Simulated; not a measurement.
# Pd6Tb2, r2SCAN: a self-consistent calculation at fixed positions

Program: an electronic-structure code (development build), plane waves with its own PAW datasets. The cell is a slab in vacuum. It was generated, and needn't be a real material.

## Input

Lengths are in Å, energies in eV and positions fractional. Keys for the starting density, mixing and convergence are left out.

```yaml
crystal:
  lattice:
    - [4.041404, 0.0, 0.0]
    - [0.264589, -5.5897, 0.0]
    - [0.0, 0.0, 16.652497]
  atoms:
    - { symbol: Pd, position: [0.522249, 0.361804, 0.130643], spin: 1.0 }
    - { symbol: Pd, position: [0.539495, 0.829334, 0.293912], spin: 1.0 }
    - { symbol: Pd, position: [0.032755, 0.615393, 0.044206], spin: 1.0 }
    - { symbol: Pd, position: [0.946593, 0.147234, 0.21145], spin: 1.0 }
    - { symbol: Pd, position: [0.560964, 0.852518, 0.125208], spin: 1.0 }
    - { symbol: Pd, position: [0.459842, 0.399393, 0.296524], spin: 1.0 }
    - { symbol: Tb, position: [0.944574, 0.117764, 0.046415], spin: 6.0 }
    - { symbol: Tb, position: [0.997376, 0.596206, 0.197896], spin: 6.0 }
kpoints:
  mp_grid: { grid: [5, 3, 1], shift: [0.0, 0.5, 0.0] }
magnetization:
  spin_polarized: true
scf:
  occupations: { method: fermi_dirac, width: 0.0105 }
hamiltonian:
  pseudopotentials: { kind: paw }
  xc: r2scan
basis:
  ecutwfc: 500
```

## Result

- Free energy: -61828.2217 eV per cell, -7728.5277 eV per atom (its zero depends on the PAW datasets)
- Energy extrapolated to zero smearing: -61828.2205 eV per cell
- Valence electrons: 146
- k-points at the start of the run: 8
- Spin: collinear
- Total spin moment of the cell: about 12.7 μB

Electrons near each atom are the smooth valence density's integral over a sphere (radii in Å: Pd 1.40, Tb 1.40). The spheres may overlap, only waves up to 11 Å⁻¹ are summed, and the values aren't ionic charges. The spin moments are the program's own, from other spheres that don't overlap.

| Atom | Electrons | Spin moment, μB |
|---|---|---|
| Pd 1 | 17.70 | 0.02 |
| Pd 2 | 17.30 | 0.06 |
| Pd 3 | 17.42 | 0.04 |
| Pd 4 | 17.52 | 0.03 |
| Pd 5 | 17.59 | 0.03 |
| Pd 6 | 17.35 | 0.05 |
| Tb 7 | 16.93 | 5.95 |
| Tb 8 | 17.22 | 6.08 |

Long-wave Fourier components of the smooth valence density, as its integral over the cell times exp(-iG·r), in electrons:

| h k l | d, Å | Re | Im |
|---|---|---|---|
| 0 0 1 | 16.652 | 59.7 | -105 |
| 0 0 2 | 8.326 | -29.7 | -52.8 |
| 0 1 0 | 5.590 | -9.75 | 1.46 |
| 0 0 3 | 5.551 | -2.72 | -3.64 |
| 0 1 1 | 5.299 | -0.25 | 8.01 |
| 0 1 -1 | 5.299 | -1.45 | -9.12 |
| 0 1 2 | 4.641 | 3.77 | 1.72 |
| 0 1 -2 | 4.641 | 8.23 | 0.11 |
| 0 0 4 | 4.163 | 7.34 | -24.3 |
| 1 0 0 | 4.037 | -0.23 | 13.9 |
| 0 1 3 | 3.939 | 2.31 | 1.10 |
| 0 1 -3 | 3.939 | -1.08 | 7.48 |
| 1 0 1 | 3.923 | 32.1 | 19.7 |
| 1 0 -1 | 3.923 | 11.5 | -3.73 |

This state isn't known to be the ground state. An open f shell has many self-consistent states, and a run often ends in a higher one.
